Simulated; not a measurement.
# TbBi, a composed functional: a self-consistent calculation at fixed positions

Program: an electronic-structure code (development build), plane waves with its own PAW datasets. The cell matches entry 9008734 of the Crystallography Open Database, at 1.005 times its volume per atom.

## Input

Lengths are in Å, energies in eV and positions fractional. Keys for the starting density, mixing and convergence are left out.

```yaml
crystal:
  lattice:
    - [0.0, 3.145236, 3.145236]
    - [3.145236, 0.0, 3.145236]
    - [3.145236, 3.145236, 0.0]
  atoms:
    - { symbol: Tb, position: [0.0, 0.0, 0.0] }
    - { symbol: Bi, position: [0.5, 0.5, 0.5] }
kpoints:
  mp_grid: { grid: [5, 5, 5], shift: [0.0, 0.0, 0.0] }
magnetization:
  spin_polarized: false
scf:
  occupations: { method: fermi_dirac }
  lower_state_search: "off"
hamiltonian:
  pseudopotentials: { kind: paw }
  xc: { exchange: { rpw86: 0.42, rpbe: 0.58 }, correlation: pbe }
basis:
  ecutwfc: 420
```

## Result

- Free energy: -22415.2846 eV per cell, -11207.6423 eV per atom (its zero depends on the PAW datasets)
- Energy extrapolated to zero smearing: -22414.8661 eV per cell
- Valence electrons: 34
- k-points at the start of the run: 10
- Spin: not polarised

Electrons near each atom are the smooth valence density's integral over a sphere (radii in Å: Tb 1.40, Bi 1.40). The spheres may overlap, only waves up to 11 Å⁻¹ are summed, and the values aren't ionic charges.

| Atom | Electrons |
|---|---|
| Tb 1 | 16.85 |
| Bi 2 | 13.08 |

Long-wave Fourier components of the smooth valence density, as its integral over the cell times exp(-iG·r), in electrons:

| h k l | d, Å | Re | Im |
|---|---|---|---|
| 0 0 1 | 3.632 | 3.67 | 0.00 |
| 0 1 0 | 3.632 | 3.67 | 0.00 |
| 1 0 0 | 3.632 | 3.67 | 0.00 |
| 1 1 1 | 3.632 | 3.67 | 0.00 |
| 0 1 1 | 3.145 | 20.3 | 0.00 |
| 1 0 1 | 3.145 | 20.3 | 0.00 |
| 1 1 0 | 3.145 | 20.3 | 0.00 |
| 0 1 -1 | 2.224 | 14.1 | 0.00 |
| 1 0 -1 | 2.224 | 14.1 | 0.00 |
| 1 1 2 | 2.224 | 14.1 | 0.00 |
| 1 2 1 | 2.224 | 14.1 | 0.00 |
| 1 -1 0 | 2.224 | 14.1 | 0.00 |
| 2 1 1 | 2.224 | 14.1 | 0.00 |
| 0 1 2 | 1.897 | 3.36 | 0.00 |

This state isn't known to be the ground state.
